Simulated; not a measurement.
# O4Ag4Rb4, a composed functional: a self-consistent calculation at fixed positions

Program: an electronic-structure code (development build), plane waves with its own PAW datasets. The cell is strained, with displaced atoms. It was generated, and needn't be a real material.

## Input

Lengths are in Å, energies in eV and positions fractional. Keys for the starting density, mixing and convergence are left out.

```yaml
crystal:
  lattice:
    - [0.010526, 0.013979, 5.848494]
    - [5.076262, -5.028712, 2.921241]
    - [5.070069, 5.033046, -2.902911]
  atoms:
    - { symbol: O, position: [0.242905, 0.779244, 0.76619] }
    - { symbol: O, position: [0.971051, 0.786205, 0.217149] }
    - { symbol: O, position: [0.225768, 0.219172, 0.213449] }
    - { symbol: O, position: [0.532356, 0.232244, 0.783213] }
    - { symbol: Ag, position: [0.13093, 0.503267, 0.226824] }
    - { symbol: Ag, position: [0.41756, 0.204258, 0.505567] }
    - { symbol: Ag, position: [0.405767, 0.49848, 0.787617] }
    - { symbol: Ag, position: [0.104171, 0.791747, 0.512573] }
    - { symbol: Rb, position: [0.747635, 0.179633, 0.18907] }
    - { symbol: Rb, position: [0.044065, 0.191356, 0.801968] }
    - { symbol: Rb, position: [0.772436, 0.802395, 0.833242] }
    - { symbol: Rb, position: [0.448374, 0.807713, 0.185915] }
kpoints:
  mp_grid: { grid: [4, 3, 3], shift: [0.5, 0.5, 0.0] }
magnetization:
  spin_polarized: false
scf:
  occupations: { method: gaussian, width: 0.1484 }
  lower_state_search: "off"
hamiltonian:
  pseudopotentials: { kind: paw }
  xc: { exchange: r2scan, correlation: pbesol }
basis:
  ecutwfc: 500
```

## Result

- Free energy: -45867.0142 eV per cell, -3822.2512 eV per atom (its zero depends on the PAW datasets)
- Energy extrapolated to zero smearing: -45867.0142 eV per cell
- Valence electrons: 136
- k-points at the start of the run: 18
- Spin: not polarised

Electrons near each atom are the smooth valence density's integral over a sphere (radii in Å: O 0.95, Ag 1.40, Rb 1.40). The spheres may overlap, only waves up to 11 Å⁻¹ are summed, and the values aren't ionic charges.

| Atom | Electrons |
|---|---|
| O 1 | 5.77 |
| O 2 | 5.65 |
| O 3 | 5.62 |
| O 4 | 5.72 |
| Ag 5 | 18.25 |
| Ag 6 | 18.23 |
| Ag 7 | 18.44 |
| Ag 8 | 18.53 |
| Rb 9 | 7.49 |
| Rb 10 | 7.49 |
| Rb 11 | 7.49 |
| Rb 12 | 7.48 |

Long-wave Fourier components of the smooth valence density, as the integral over the cell of the density times exp(-iG·r), in electrons:

| h k l | d, Å | Re | Im |
|---|---|---|---|
| 0 0 1 | 7.152 | -11.9 | 1.48 |
| 0 1 0 | 7.146 | -10.1 | 0.53 |
| 1 1 0 | 5.075 | 5.20 | 43.9 |
| 0 1 1 | 5.073 | -10.2 | -0.04 |
| 1 0 0 | 5.069 | -1.59 | -38.9 |
| 1 0 -1 | 5.059 | 1.58 | 39.4 |
| 1 1 -1 | 5.048 | -1.81 | -43.1 |
| 0 1 -1 | 5.038 | -10.8 | 1.08 |
| 1 1 1 | 3.592 | 0.40 | 8.36 |
| 1 0 1 | 3.583 | -1.48 | -6.57 |
| 1 2 0 | 3.583 | -1.64 | 6.28 |
| 1 -1 -1 | 3.579 | -1.29 | 9.90 |
| 1 -1 0 | 3.576 | 0.62 | -8.51 |
| 0 0 2 | 3.576 | -30.5 | -1.75 |

This state isn't known to be the ground state.
